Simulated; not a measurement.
# PrCo2B2, PBE: a self-consistent calculation at fixed positions

Program: an electronic-structure code (development build), plane waves with its own PAW datasets. The cell is strained, with displaced atoms. It was generated, and needn't be a real material.

## Input

Lengths are in Å, energies in eV and positions fractional. Keys for the starting density, mixing and convergence are left out.

```yaml
crystal:
  lattice:
    - [-0.112736, 3.557222, -0.137935]
    - [3.771893, -0.112736, 0.090151]
    - [1.704931, 1.91296, -5.24595]
  atoms:
    - { symbol: Pr, position: [0.994555, 0.991256, 0.009211] }
    - { symbol: Co, position: [0.744337, 0.25275, 0.500945] }
    - { symbol: Co, position: [0.258731, 0.758151, 0.512894] }
    - { symbol: B, position: [0.378109, 0.377117, 0.24626] }
    - { symbol: B, position: [0.641616, 0.612462, 0.745596] }
kpoints:
  mp_grid: { grid: [6, 5, 4], shift: [0.5, 0.0, 0.0] }
magnetization:
  spin_polarized: false
scf:
  occupations: { method: fermi_dirac }
  lower_state_search: "off"
hamiltonian:
  pseudopotentials: { kind: paw }
  xc: pbe
basis:
  ecutwfc: 420
```

## Result

- Free energy: -17499.0014 eV per cell, -3499.8003 eV per atom (its zero depends on the PAW datasets)
- Energy extrapolated to zero smearing: -17498.7775 eV per cell
- Valence electrons: 53
- k-points at the start of the run: 60
- Spin: not polarised

Electrons near each atom are the smooth valence density's integral over a sphere (radii in Å: Pr 1.40, Co 1.39, B 1.15). The spheres may overlap, only waves up to 11 Å⁻¹ are summed, and the values aren't ionic charges.

| Atom | Electrons |
|---|---|
| Pr 1 | 10.43 |
| Co 2 | 16.84 |
| Co 3 | 16.85 |
| B 4 | 2.58 |
| B 5 | 2.62 |

Long-wave Fourier components of the smooth valence density, as its integral over the cell times exp(-iG·r), in electrons:

| h k l | d, Å | Re | Im |
|---|---|---|---|
| 0 0 1 | 5.207 | -21.0 | 0.77 |
| 0 1 0 | 3.591 | 4.86 | 0.28 |
| 0 1 1 | 3.490 | 3.05 | -0.04 |
| 1 0 1 | 3.433 | 6.46 | -0.18 |
| 1 0 0 | 3.284 | 3.04 | 0.36 |
| 1 -1 0 | 2.660 | -16.8 | -0.90 |
| 0 1 -1 | 2.610 | 6.29 | 0.51 |
| 0 0 2 | 2.603 | 25.2 | -2.65 |
| 1 0 2 | 2.576 | 2.91 | -0.09 |
| 1 1 1 | 2.508 | -16.5 | 2.09 |
| 0 1 2 | 2.497 | 7.49 | -0.37 |
| 1 -1 1 | 2.456 | 26.4 | -0.73 |
| 1 0 -1 | 2.394 | 5.06 | 0.24 |
| 1 -1 -1 | 2.290 | 24.5 | 1.59 |

This state isn't known to be the ground state.
